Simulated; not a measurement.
# Mn2Sb2S4Br2, r2SCAN +U: a self-consistent calculation at fixed positions

Program: an electronic-structure code (development build), plane waves with its own PAW datasets. The cell is a crystal's, with a point defect. It was generated, and needn't be a real material.

## Input

Lengths are in Å, energies in eV and positions fractional. Keys for the starting density, mixing and convergence are left out.

```yaml
crystal:
  lattice:
    - [0.005948, 3.853825, -0.010123]
    - [6.058684, -1.917128, -0.06392]
    - [0.264438, 0.025452, -9.527351]
  atoms:
    - { symbol: Mn, position: [0.96915, 0.985501, 0.533858] }
    - { symbol: Sb, position: [0.309985, 0.567649, 0.828077] }
    - { symbol: Sb, position: [0.692518, 0.404789, 0.182758] }
    - { symbol: S, position: [0.916316, 0.858953, 0.764348] }
    - { symbol: S, position: [0.046306, 0.118073, 0.278068] }
    - { symbol: Br, position: [0.458118, 0.716064, 0.405323] }
    - { symbol: Br, position: [0.646141, 0.273259, 0.599212] }
    - { symbol: Mn, position: [0.255819, 0.692461, 0.049026] }
    - { symbol: S, position: [0.601183, 0.283904, 0.958253] }
    - { symbol: S, position: [0.998671, 0.01117, 0.988673] }
kpoints:
  mp_grid: { grid: [5, 3, 2], shift: [0.0, 0.0, 0.5] }
magnetization:
  spin_polarized: false
scf:
  occupations: { method: fermi_dirac, width: 0.0388 }
  lower_state_search: "off"
hamiltonian:
  pseudopotentials: { kind: paw }
  xc: r2scan
  hubbard:
    projectors: all-electron-ortho-atomic
    sites: [{ species: Mn, l: d, u_eff: 6.89 }]
basis:
  ecutwfc: 500
```

## Result

- Free energy: -30003.6853 eV per cell, -3000.3685 eV per atom (its zero depends on the PAW datasets)
- Energy extrapolated to zero smearing: -30003.6823 eV per cell
- Valence electrons: 98
- k-points at the start of the run: 15
- Spin: not polarised

Electrons near each atom are the smooth valence density's integral over a sphere (radii in Å: Mn 1.40, Sb 1.40, S 1.32, Br 1.40). The spheres may overlap, only waves up to 11 Å⁻¹ are summed, and the values aren't ionic charges.

| Atom | Electrons |
|---|---|
| Mn 1 | 14.25 |
| Sb 2 | 13.11 |
| Sb 3 | 13.10 |
| S 4 | 5.32 |
| S 5 | 5.12 |
| Br 6 | 6.08 |
| Br 7 | 6.10 |
| Mn 8 | 14.35 |
| S 9 | 5.42 |
| S 10 | 5.19 |

Eigenvalues of the Hubbard occupation matrices (for one spin):

- Mn 1 3d: 0.05 0.07 0.91 0.94 0.98
- Mn 8 3d: 0.03 0.06 0.87 0.97 0.98

Long-wave Fourier components of the smooth valence density, as its integral over the cell times exp(-iG·r), in electrons:

| h k l | d, Å | Re | Im |
|---|---|---|---|
| 0 0 1 | 9.524 | 11.6 | 0.29 |
| 0 1 0 | 6.057 | -5.05 | 7.20 |
| 0 1 1 | 5.204 | -28.1 | 9.62 |
| 0 1 -1 | 5.023 | -15.0 | 3.00 |
| 0 0 2 | 4.762 | 11.0 | -6.77 |
| 0 1 2 | 3.817 | 9.11 | 5.20 |
| 1 0 0 | 3.676 | 4.42 | -4.35 |
| 0 1 -2 | 3.674 | 21.9 | 10.7 |
| 1 -1 0 | 3.669 | 3.24 | 4.48 |
| 1 0 1 | 3.449 | -1.86 | -10.5 |
| 1 -1 -1 | 3.432 | -8.66 | -5.87 |
| 1 -1 1 | 3.416 | -27.6 | 5.61 |
| 1 0 -1 | 3.410 | -16.4 | -15.0 |
| 0 0 3 | 3.175 | -12.9 | 1.94 |

This state isn't known to be the ground state.
